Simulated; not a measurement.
# LiCl, PBE: a self-consistent calculation at fixed positions

Program: an electronic-structure code (development build), plane waves with its own PAW datasets. The cell is a known structure type with other elements put in, at an estimated volume, with no exact symmetry. It was generated, and needn't be a real material.

## Input

Lengths are in Å, energies in eV and positions fractional. Keys for the starting density, mixing and convergence are left out.

```yaml
crystal:
  lattice:
    - [0.00469014, 2.45356123, 2.41338392]
    - [2.45375957, 0.01275697, 2.40531608]
    - [2.4680961, 2.45983094, -0.00158058]
  atoms:
    - { symbol: Li, position: [0.995762, 0.988107, 0.020472], spin: 0.5 }
    - { symbol: Cl, position: [0.472891, 0.512728, 0.475275], spin: 0.5 }
kpoints:
  mp_grid: { grid: [6, 6, 6], shift: [0.5, 0.0, 0.5] }
magnetization:
  spin_polarized: true
scf:
  occupations: { method: fermi_dirac, width: 0.0754 }
hamiltonian:
  pseudopotentials: { kind: paw }
  xc: pbe
basis:
  ecutwfc: 420
total_charge: -1.0
```

## Result

- Free energy: -1277.1039 eV per cell, -638.5519 eV per atom (its zero depends on the PAW datasets)
- Energy extrapolated to zero smearing: -1277.0925 eV per cell
- Valence electrons: 11
- k-points at the start of the run: 108
- Spin: collinear
- Total spin moment of the cell: about 0.6 μB

Electrons near each atom are the smooth valence density's integral over a sphere (radii in Å: Li 1.40, Cl 1.28). The spheres may overlap, only waves up to 11 Å⁻¹ are summed, and the values aren't ionic charges. The spin moments are the program's own, from other spheres that don't overlap.

| Atom | Electrons | Spin moment, μB |
|---|---|---|
| Li 1 | 3.42 | 0.11 |
| Cl 2 | 6.55 | 0.09 |

Long-wave Fourier components of the smooth valence density, as its integral over the cell times exp(-iG·r), in electrons:

| h k l | d, Å | Re | Im |
|---|---|---|---|
| 0 0 1 | 2.825 | -1.41 | -0.74 |
| 1 1 1 | 2.823 | -1.33 | -0.84 |
| 1 0 0 | 2.816 | -1.38 | -0.50 |
| 0 1 0 | 2.803 | -1.41 | 0.39 |
| 0 1 1 | 2.458 | 4.10 | 0.10 |
| 1 0 1 | 2.450 | 3.94 | 0.62 |
| 1 1 0 | 2.410 | 3.98 | 0.38 |
| 1 1 2 | 1.742 | 2.09 | 0.11 |
| 1 -1 0 | 1.729 | 2.10 | 0.13 |
| 1 0 -1 | 1.724 | 2.09 | 0.22 |
| 2 1 1 | 1.720 | 2.03 | 0.30 |
| 1 2 1 | 1.718 | 2.07 | 0.19 |
| 0 1 -1 | 1.716 | 2.03 | 0.10 |
| 0 1 2 | 1.484 | 0.97 | -0.28 |

This state isn't known to be the ground state.
